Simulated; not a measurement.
# AlNOH4, a composed functional: a self-consistent calculation at fixed positions

Program: an electronic-structure code (development build), plane waves with its own PAW datasets. The system is an isolated atom, molecule or cluster in a periodic box.

## Input

Lengths are in Å, energies in eV and positions fractional. Keys for the starting density, mixing and convergence are left out.

```yaml
crystal:
  lattice:
    - [12.043845, 0.0, 0.0]
    - [0.0, 12.793256, 0.0]
    - [0.0, 0.0, 11.742642]
  atoms:
    - { symbol: Al, position: [0.480302017, 0.435977232, 0.499409672] }
    - { symbol: "N", position: [0.601249567, 0.531517354, 0.484145894] }
    - { symbol: O, position: [0.563021697, 0.628403615, 0.51458049] }
    - { symbol: H, position: [0.387077668, 0.432417246, 0.41381918] }
    - { symbol: H, position: [0.483886325, 0.364403189, 0.602993636] }
    - { symbol: H, position: [0.612922332, 0.537824842, 0.397006364] }
    - { symbol: H, position: [0.58423604, 0.635596811, 0.588944307] }
kpoints:
  mp_grid: { grid: [1, 1, 1], shift: [0.0, 0.0, 0.0] }
magnetization:
  spin_polarized: false
scf:
  occupations: { method: fermi_dirac }
  lower_state_search: "off"
hamiltonian:
  pseudopotentials: { kind: paw }
  xc: { exchange: { pbe: 0.59, rpw86: 0.41 }, correlation: lyp }
basis:
  ecutwfc: 420
```

## Result

- Free energy: -1560.4268 eV per cell, -222.9181 eV per atom (its zero depends on the PAW datasets)
- Energy extrapolated to zero smearing: -1560.4268 eV per cell
- Valence electrons: 18
- k-points at the start of the run: 1
- Spin: not polarised

Electrons near each atom are the smooth valence density's integral over a sphere (radii in Å: Al 1.40, N 1.02, O 0.95, H 0.66). The spheres may overlap, only waves up to 11 Å⁻¹ are summed, and the values aren't ionic charges.

| Atom | Electrons |
|---|---|
| Al 1 | 2.57 |
| N 2 | 5.43 |
| O 3 | 6.04 |
| H 4 | 0.72 |
| H 5 | 0.72 |
| H 6 | 0.94 |
| H 7 | 1.21 |

Long-wave Fourier components of the smooth valence density, as its integral over the cell times exp(-iG·r), in electrons:

| h k l | d, Å | Re | Im |
|---|---|---|---|
| 0 1 0 | 12.793 | -14.5 | 3.99 |
| 1 0 0 | 12.044 | -15.2 | 5.21 |
| 0 0 1 | 11.743 | -16.6 | 0.04 |
| 1 1 0 | 8.769 | 8.95 | -7.77 |
| 1 -1 0 | 8.769 | 15.2 | -0.90 |
| 0 1 1 | 8.651 | 13.2 | -3.65 |
| 0 1 -1 | 8.651 | 13.5 | -4.49 |
| 1 0 1 | 8.408 | 13.9 | -5.35 |
| 1 0 -1 | 8.408 | 14.2 | -4.76 |
| 1 1 1 | 7.026 | -8.17 | 7.55 |
| 1 1 -1 | 7.026 | -8.34 | 7.91 |
| 1 -1 1 | 7.026 | -14.2 | 0.57 |
| 1 -1 -1 | 7.026 | -14.1 | 0.79 |
| 0 2 0 | 6.397 | 6.52 | -5.46 |

This state isn't known to be the ground state.
